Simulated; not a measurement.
# DyNiSb, a composed functional: a self-consistent calculation at fixed positions

Program: an electronic-structure code (development build), plane waves with its own PAW datasets. The cell is a known structure type with other elements put in, then strained and with its atoms displaced. It was generated, and needn't be a real material.

## Input

Lengths are in Å, energies in eV and positions fractional. Keys for the starting density, mixing and convergence are left out.

```yaml
crystal:
  lattice:
    - [-0.08112, 2.940682, 3.03623]
    - [3.031534, -0.121088, 3.076198]
    - [2.98455, 2.933667, -0.074105]
  atoms:
    - { symbol: Dy, position: [0.582112, 0.534283, 0.357206] }
    - { symbol: Ni, position: [0.234625, 0.192944, 0.341757] }
    - { symbol: Sb, position: [0.991122, 0.001307, 0.977243] }
kpoints:
  mp_grid: { grid: [5, 5, 5], shift: [0.0, 0.0, 0.0] }
magnetization:
  spin_polarized: false
scf:
  occupations: { method: fermi_dirac }
hamiltonian:
  pseudopotentials: { kind: paw }
  xc: { exchange: r2scan, correlation: pbesol }
basis:
  ecutwfc: 500
```

## Result

- Free energy: -22983.6108 eV per cell, -7661.2036 eV per atom (its zero depends on the PAW datasets)
- Energy extrapolated to zero smearing: -22983.4720 eV per cell
- Valence electrons: 53
- k-points at the start of the run: 63
- Spin: not polarised

Electrons near each atom are the smooth valence density's integral over a sphere (radii in Å: Dy 1.40, Ni 1.38, Sb 1.40). The spheres may overlap, only waves up to 11 Å⁻¹ are summed, and the values aren't ionic charges.

| Atom | Electrons |
|---|---|
| Dy 1 | 18.27 |
| Ni 2 | 18.27 |
| Sb 3 | 13.60 |

Long-wave Fourier components of the smooth valence density, as its integral over the cell times exp(-iG·r), in electrons:

| h k l | d, Å | Re | Im |
|---|---|---|---|
| 0 1 0 | 3.598 | 1.61 | -10.9 |
| 1 0 0 | 3.535 | -0.63 | -7.15 |
| 0 0 1 | 3.522 | -6.83 | -21.9 |
| 1 1 1 | 3.410 | -2.10 | 14.0 |
| 1 1 0 | 3.091 | 6.26 | -14.3 |
| 0 1 1 | 3.046 | 5.41 | 12.3 |
| 1 0 1 | 2.994 | 8.34 | 12.8 |
| 0 1 -1 | 2.193 | 17.3 | -0.46 |
| 1 0 -1 | 2.183 | 16.7 | -2.93 |
| 1 -1 0 | 2.183 | 26.3 | -5.30 |
| 1 2 1 | 2.157 | 26.4 | 3.31 |
| 2 1 1 | 2.111 | 25.5 | -1.89 |
| 1 1 2 | 2.091 | 18.6 | 2.95 |
| 1 2 0 | 1.877 | -6.57 | 13.4 |

This state isn't known to be the ground state.
